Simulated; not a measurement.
# CoO2H, a composed functional: a self-consistent calculation at fixed positions

Program: an electronic-structure code (development build), plane waves with its own PAW datasets. The cell matches entry 9009884 of the Crystallography Open Database, at 1.030 times its volume per atom.

## Input

Lengths are in Å, energies in eV and positions fractional. Keys for the starting density, mixing and convergence are left out.

```yaml
crystal:
  lattice:
    - [1.43965052, 0.83117978, 4.42684203]
    - [-1.43965052, 0.83117978, 4.42684203]
    - [0.0, -1.66236966, 4.42684203]
  atoms:
    - { symbol: Co, position: [0.0, 0.0, 0.0] }
    - { symbol: O, position: [0.4051, 0.4051, 0.4051] }
    - { symbol: O, position: [0.5949, 0.5949, 0.5949] }
    - { symbol: H, position: [0.5, 0.5, 0.5] }
kpoints:
  mp_grid: { grid: [4, 4, 4], shift: [0, 0, 0] }
magnetization:
  spin_polarized: false
scf:
  occupations: { method: fermi_dirac }
hamiltonian:
  pseudopotentials: { kind: paw }
  xc:
    exchange: pbe
    correlation: pbe
    exx: { coeff: 0.484, omega: 0.269 }
basis:
  ecutwfc: 420
```

## Result

The hybrid ran on the mesh above. Its free energy and density were then corrected to a 7×7×7 mesh, by adding the change that a PBE run showed between the two meshes.

- Free energy: -6273.2884 eV per cell, -1568.3221 eV per atom (its zero depends on the PAW datasets)
- Valence electrons: 30
- k-points at the start of the run: 13
- Spin: not polarised

Electrons near each atom are the smooth valence density's integral over a sphere (radii in Å: Co 1.39, O 0.95, H 0.66). The spheres may overlap, only waves up to 11 Å⁻¹ are summed, and the values aren't ionic charges.

| Atom | Electrons |
|---|---|
| Co 1 | 17.72 |
| O 2 | 5.85 |
| O 3 | 5.85 |
| H 4 | 0.71 |

Long-wave Fourier components of the smooth valence density, as its integral over the cell times exp(-iG·r), in electrons:

| h k l | d, Å | Re | Im |
|---|---|---|---|
| 1 1 1 | 4.427 | 16.0 | 0.00 |
| 0 0 1 | 2.451 | 4.29 | 0.00 |
| 0 1 0 | 2.451 | 4.29 | 0.00 |
| 1 0 0 | 2.451 | 4.29 | 0.00 |
| 1 0 1 | 2.334 | 13.8 | 0.00 |
| 1 1 0 | 2.334 | 13.8 | 0.00 |
| 0 1 1 | 2.334 | 13.8 | 0.00 |
| 2 2 2 | 2.213 | 4.34 | 0.00 |
| 1 1 2 | 1.994 | 5.39 | 0.00 |
| 2 1 1 | 1.994 | 5.39 | 0.00 |
| 1 2 1 | 1.994 | 5.39 | 0.00 |
| 2 1 2 | 1.818 | 13.6 | 0.00 |
| 1 2 2 | 1.818 | 13.6 | 0.00 |
| 2 2 1 | 1.818 | 13.6 | 0.00 |

This state isn't known to be the ground state.
